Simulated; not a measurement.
# Mn2Cl6Cs2, PBEsol: a self-consistent calculation at fixed positions

Program: an electronic-structure code (development build), plane waves with its own PAW datasets. The cell is a known structure type with other elements put in, then strained and with its atoms displaced. It was generated, and needn't be a real material.

## Input

Lengths are in Å, energies in eV and positions fractional. Keys for the starting density, mixing and convergence are left out.

```yaml
crystal:
  lattice:
    - [3.705798, 6.369887, -0.001518]
    - [-3.637892, 6.330681, 0.024204]
    - [-0.022011, 0.011208, 6.265993]
  atoms:
    - { symbol: Mn, position: [0.009133, 0.00417, 0.001661] }
    - { symbol: Mn, position: [0.007982, 0.994621, 0.492939] }
    - { symbol: Cl, position: [0.148101, 0.165403, 0.237825] }
    - { symbol: Cl, position: [0.840088, 0.311468, 0.744846] }
    - { symbol: Cl, position: [0.686994, 0.157352, 0.241795] }
    - { symbol: Cl, position: [0.865985, 0.840891, 0.747058] }
    - { symbol: Cl, position: [0.151484, 0.67989, 0.255826] }
    - { symbol: Cl, position: [0.310492, 0.836238, 0.738402] }
    - { symbol: Cs, position: [0.330786, 0.340846, 0.739888] }
    - { symbol: Cs, position: [0.666985, 0.655708, 0.254267] }
kpoints:
  mp_grid: { grid: [3, 3, 3], shift: [0.5, 0.5, 0.0] }
magnetization:
  spin_polarized: false
scf:
  occupations: { method: fermi_dirac }
  lower_state_search: "off"
hamiltonian:
  pseudopotentials: { kind: paw }
  xc: pbesol
basis:
  ecutwfc: 420
```

## Result

- Free energy: -25283.7161 eV per cell, -2528.3716 eV per atom (its zero depends on the PAW datasets)
- Energy extrapolated to zero smearing: -25283.5081 eV per cell
- Valence electrons: 90
- k-points at the start of the run: 14
- Spin: not polarised

Electrons near each atom are the smooth valence density's integral over a sphere (radii in Å: Mn 1.40, Cl 1.28, Cs 1.40). The spheres may overlap, only waves up to 11 Å⁻¹ are summed, and the values aren't ionic charges.

| Atom | Electrons |
|---|---|
| Mn 1 | 14.14 |
| Mn 2 | 14.16 |
| Cl 3 | 6.18 |
| Cl 4 | 6.16 |
| Cl 5 | 6.16 |
| Cl 6 | 6.18 |
| Cl 7 | 6.16 |
| Cl 8 | 6.17 |
| Cs 9 | 6.67 |
| Cs 10 | 6.67 |

Long-wave Fourier components of the smooth valence density, as its integral over the cell times exp(-iG·r), in electrons:

| h k l | d, Å | Re | Im |
|---|---|---|---|
| 1 0 0 | 6.387 | 30.3 | -1.69 |
| 1 1 0 | 6.350 | 30.5 | -0.64 |
| 0 1 0 | 6.328 | 27.6 | -0.11 |
| 0 0 1 | 6.266 | -0.79 | -0.75 |
| 1 0 -1 | 4.482 | -1.86 | 0.69 |
| 0 1 1 | 4.470 | 1.25 | -1.90 |
| 1 1 1 | 4.468 | -2.18 | -0.51 |
| 1 0 1 | 4.463 | 2.35 | -0.08 |
| 1 1 -1 | 4.452 | 1.74 | -1.42 |
| 0 1 -1 | 4.435 | -0.19 | -1.24 |
| 2 1 0 | 3.685 | 23.0 | -0.89 |
| 1 -1 0 | 3.672 | 22.5 | -1.46 |
| 1 2 0 | 3.651 | 22.5 | -0.39 |
| 2 0 0 | 3.193 | 8.02 | -2.46 |

This state isn't known to be the ground state.
